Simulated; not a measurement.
# Eu2Cu2P2O2, r2SCAN +U: a self-consistent calculation at fixed positions

Program: an electronic-structure code (development build), plane waves with its own PAW datasets. The cell is a known structure type with other elements put in, at an estimated volume. It was generated, and needn't be a real material.

## Input

Lengths are in Å, energies in eV and positions fractional. Keys for the starting density, mixing and convergence are left out.

```yaml
crystal:
  lattice:
    - [3.99484708, 0.0, 0.0]
    - [0.0, 3.99484708, 0.0]
    - [0.0, 0.0, 8.68879477]
  atoms:
    - { symbol: Eu, position: [0.25, 0.25, 0.66522], spin: 7.0 }
    - { symbol: Eu, position: [0.75, 0.75, 0.33478], spin: 7.0 }
    - { symbol: Cu, position: [0.75, 0.25, 0.0], spin: 1.0 }
    - { symbol: Cu, position: [0.25, 0.75, 0.0], spin: 1.0 }
    - { symbol: P, position: [0.25, 0.25, 0.1782] }
    - { symbol: P, position: [0.75, 0.75, 0.8218] }
    - { symbol: O, position: [0.75, 0.25, 0.5] }
    - { symbol: O, position: [0.25, 0.75, 0.5] }
kpoints:
  mp_grid: { grid: [5, 5, 2], shift: [0.5, 0.5, 0.5] }
magnetization:
  spin_polarized: true
scf:
  occupations: { method: gaussian, width: 0.0462 }
hamiltonian:
  pseudopotentials: { kind: paw }
  xc: r2scan
  hubbard:
    projectors: all-electron-ortho-atomic
    sites:
      - { species: Cu, l: d, u: 2.52, j: 0.73 }
      - { species: Eu, l: f, u: 8.0, j: 0.69 }
basis:
  ecutwfc: 500
```

## Result

- Free energy: -33481.8356 eV per cell, -4185.2295 eV per atom (its zero depends on the PAW datasets)
- Energy extrapolated to zero smearing: -33481.8332 eV per cell
- Valence electrons: 94
- k-points at the start of the run: 6
- Spin: collinear
- Total spin moment of the cell: about 12.2 μB

Electrons near each atom are the smooth valence density's integral over a sphere (radii in Å: Eu 1.40, Cu 1.40, P 1.39, O 0.95). The spheres may overlap, only waves up to 11 Å⁻¹ are summed, and the values aren't ionic charges. The spin moments are the program's own, from other spheres that don't overlap.

| Atom | Electrons | Spin moment, μB |
|---|---|---|
| Eu 1 | 14.49 | 5.97 |
| Eu 2 | 14.49 | 5.97 |
| Cu 3 | 18.43 | 0.02 |
| Cu 4 | 18.43 | 0.02 |
| P 5 | 4.47 | 0.03 |
| P 6 | 4.47 | 0.03 |
| O 7 | 5.63 | -0.09 |
| O 8 | 5.63 | -0.09 |

Long-wave Fourier components of the smooth valence density, as its integral over the cell times exp(-iG·r), in electrons:

| h k l | d, Å | Re | Im |
|---|---|---|---|
| 0 0 1 | 8.689 | 12.9 | 0.00 |
| 0 0 2 | 4.344 | 28.2 | 0.00 |
| 0 1 1 | 3.630 | 14.4 | 0.00 |
| 0 1 -1 | 3.630 | -14.4 | 0.00 |
| 1 0 1 | 3.630 | 14.4 | 0.00 |
| 1 0 -1 | 3.630 | -14.4 | 0.00 |
| 0 1 2 | 2.941 | -18.9 | 0.00 |
| 0 1 -2 | 2.941 | 18.9 | 0.00 |
| 1 0 2 | 2.941 | -18.9 | 0.00 |
| 1 0 -2 | 2.941 | 18.9 | 0.00 |
| 0 0 3 | 2.896 | 34.9 | 0.00 |
| 1 1 0 | 2.825 | 16.1 | 0.00 |
| 1 -1 0 | 2.825 | -16.1 | 0.00 |
| 1 1 1 | 2.686 | 26.7 | 0.00 |

This state isn't known to be the ground state.
